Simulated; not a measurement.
# La2Si4Al2, PBE with spin-orbit coupling: a self-consistent calculation at fixed positions

Program: an electronic-structure code (development build), plane waves with its own PAW datasets. The cell matches entry 7222181 of the Crystallography Open Database, at 1.033 times its volume per atom.

## Input

Lengths are in Å, energies in eV and positions fractional. Keys for the starting density, mixing and convergence are left out.

```yaml
crystal:
  lattice:
    - [4.24158527, 0.0, 0.0]
    - [-2.12079264, 3.67331798, 0.0]
    - [0.0, 0.0, 11.56125138]
  atoms:
    - { symbol: La, position: [0.0, 0.0, 0.1867] }
    - { symbol: La, position: [0.0, 0.0, 0.8133] }
    - { symbol: Si, position: [0.3333, 0.6667, 0.9935] }
    - { symbol: Si, position: [0.6667, 0.3333, 0.0065] }
    - { symbol: Si, position: [0.3333, 0.6667, 0.3593] }
    - { symbol: Si, position: [0.6667, 0.3333, 0.6407] }
    - { symbol: Al, position: [0.3333, 0.6667, 0.583] }
    - { symbol: Al, position: [0.6667, 0.3333, 0.417] }
kpoints:
  mp_grid: { grid: [5, 5, 2], shift: [0.0, 0.0, 0.5] }
magnetization:
  noncollinear: true
  spin_orbit: true
scf:
  occupations: { method: gaussian, width: 0.117 }
hamiltonian:
  pseudopotentials: { kind: paw_fr }
  xc: pbe
basis:
  ecutwfc: 420
```

## Result

- Free energy: -16133.1250 eV per cell, -2016.6406 eV per atom (its zero depends on the PAW datasets)
- Energy extrapolated to zero smearing: -16133.1017 eV per cell
- Valence electrons: 44
- k-points at the start of the run: 15
- Spin: spinor wavefunctions, with every site's spin moment under 0.01 μB

Electrons near each atom are the smooth valence density's integral over a sphere (radii in Å: La 1.40, Si 1.40, Al 1.40). The spheres may overlap, only waves up to 11 Å⁻¹ are summed, and the values aren't ionic charges.

| Atom | Electrons |
|---|---|
| La 1 | 8.21 |
| La 2 | 8.21 |
| Si 3 | 3.39 |
| Si 4 | 3.39 |
| Si 5 | 3.43 |
| Si 6 | 3.43 |
| Al 7 | 2.10 |
| Al 8 | 2.10 |

Long-wave Fourier components of the smooth valence density, as its integral over the cell times exp(-iG·r), in electrons:

| h k l | d, Å | Re | Im |
|---|---|---|---|
| 0 0 1 | 11.561 | 5.88 | 0.00 |
| 0 0 2 | 5.781 | -4.75 | 0.00 |
| 0 0 3 | 3.854 | -3.62 | 0.00 |
| 1 -1 0 | 3.673 | 6.26 | 0.00 |
| 0 1 0 | 3.673 | 6.26 | 0.00 |
| 1 0 0 | 3.673 | 6.26 | 0.00 |
| 1 -1 1 | 3.501 | 5.42 | 0.00 |
| 1 -1 -1 | 3.501 | 2.76 | 0.00 |
| 0 1 1 | 3.501 | 5.42 | 0.00 |
| 0 1 -1 | 3.501 | 2.76 | 0.00 |
| 1 0 1 | 3.501 | 2.76 | 0.00 |
| 1 0 -1 | 3.501 | 5.42 | 0.00 |
| 1 -1 2 | 3.100 | -8.49 | 0.00 |
| 1 -1 -2 | 3.100 | -5.63 | 0.00 |

This state isn't known to be the ground state.
